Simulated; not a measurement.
# S4GaInCd, a composed functional: a self-consistent calculation at fixed positions

Program: an electronic-structure code (development build), plane waves with its own PAW datasets. The cell is strained, with displaced atoms. It was generated, and needn't be a real material.

## Input

Lengths are in Å, energies in eV and positions fractional. Keys for the starting density, mixing and convergence are left out.

```yaml
crystal:
  lattice:
    - [4.056699, -0.059378, -0.027156]
    - [-2.079772, 3.466096, -0.018974]
    - [-0.088266, -0.122171, 13.104332]
  atoms:
    - { symbol: S, position: [0.967106, 0.005793, 0.362308] }
    - { symbol: S, position: [0.468425, 0.780425, 0.113794] }
    - { symbol: Ga, position: [0.389355, 0.695062, 0.281122] }
    - { symbol: In, position: [0.412902, 0.64578, 0.816233] }
    - { symbol: Cd, position: [0.011071, 0.039149, 0.552327] }
    - { symbol: S, position: [0.613161, 0.277739, 0.91072] }
    - { symbol: S, position: [0.320872, 0.629235, 0.605986] }
kpoints:
  mp_grid: { grid: [5, 5, 2], shift: [0.5, 0.0, 0.0] }
magnetization:
  spin_polarized: false
scf:
  occupations: { method: cold, width: 0.1611 }
  lower_state_search: "off"
hamiltonian:
  pseudopotentials: { kind: paw }
  xc: { exchange: r2scan, correlation: pbesol }
basis:
  ecutwfc: 500
```

## Result

- Free energy: -21329.0963 eV per cell, -3047.0138 eV per atom (its zero depends on the PAW datasets)
- Energy extrapolated to zero smearing: -21329.0985 eV per cell
- Valence electrons: 70
- k-points at the start of the run: 26
- Spin: not polarised

Electrons near each atom are the smooth valence density's integral over a sphere (radii in Å: S 1.32, Ga 1.40, In 1.40, Cd 1.40). The spheres may overlap, only waves up to 11 Å⁻¹ are summed, and the values aren't ionic charges.

| Atom | Electrons |
|---|---|
| S 1 | 5.38 |
| S 2 | 5.12 |
| Ga 3 | 11.96 |
| In 4 | 11.33 |
| Cd 5 | 19.03 |
| S 6 | 5.23 |
| S 7 | 5.61 |

Long-wave Fourier components of the smooth valence density, as its integral over the cell times exp(-iG·r), in electrons:

| h k l | d, Å | Re | Im |
|---|---|---|---|
| 0 0 1 | 13.102 | -14.8 | 3.67 |
| 0 0 2 | 6.551 | -0.71 | 1.03 |
| 0 0 3 | 4.367 | -9.94 | 21.3 |
| 1 -1 0 | 3.538 | 11.2 | 24.3 |
| 1 0 0 | 3.447 | -3.69 | -12.4 |
| 0 1 0 | 3.435 | 6.80 | 14.3 |
| 1 -1 -1 | 3.418 | -18.5 | -9.35 |
| 1 -1 1 | 3.414 | -13.3 | 1.51 |
| 1 0 -1 | 3.352 | -19.2 | 0.55 |
| 0 1 -1 | 3.338 | -21.0 | 3.48 |
| 1 0 1 | 3.317 | -20.9 | 6.25 |
| 0 1 1 | 3.307 | -8.72 | 0.83 |
| 0 0 4 | 3.275 | -1.16 | -29.2 |
| 1 -1 -2 | 3.116 | 12.6 | -5.91 |

This state isn't known to be the ground state.
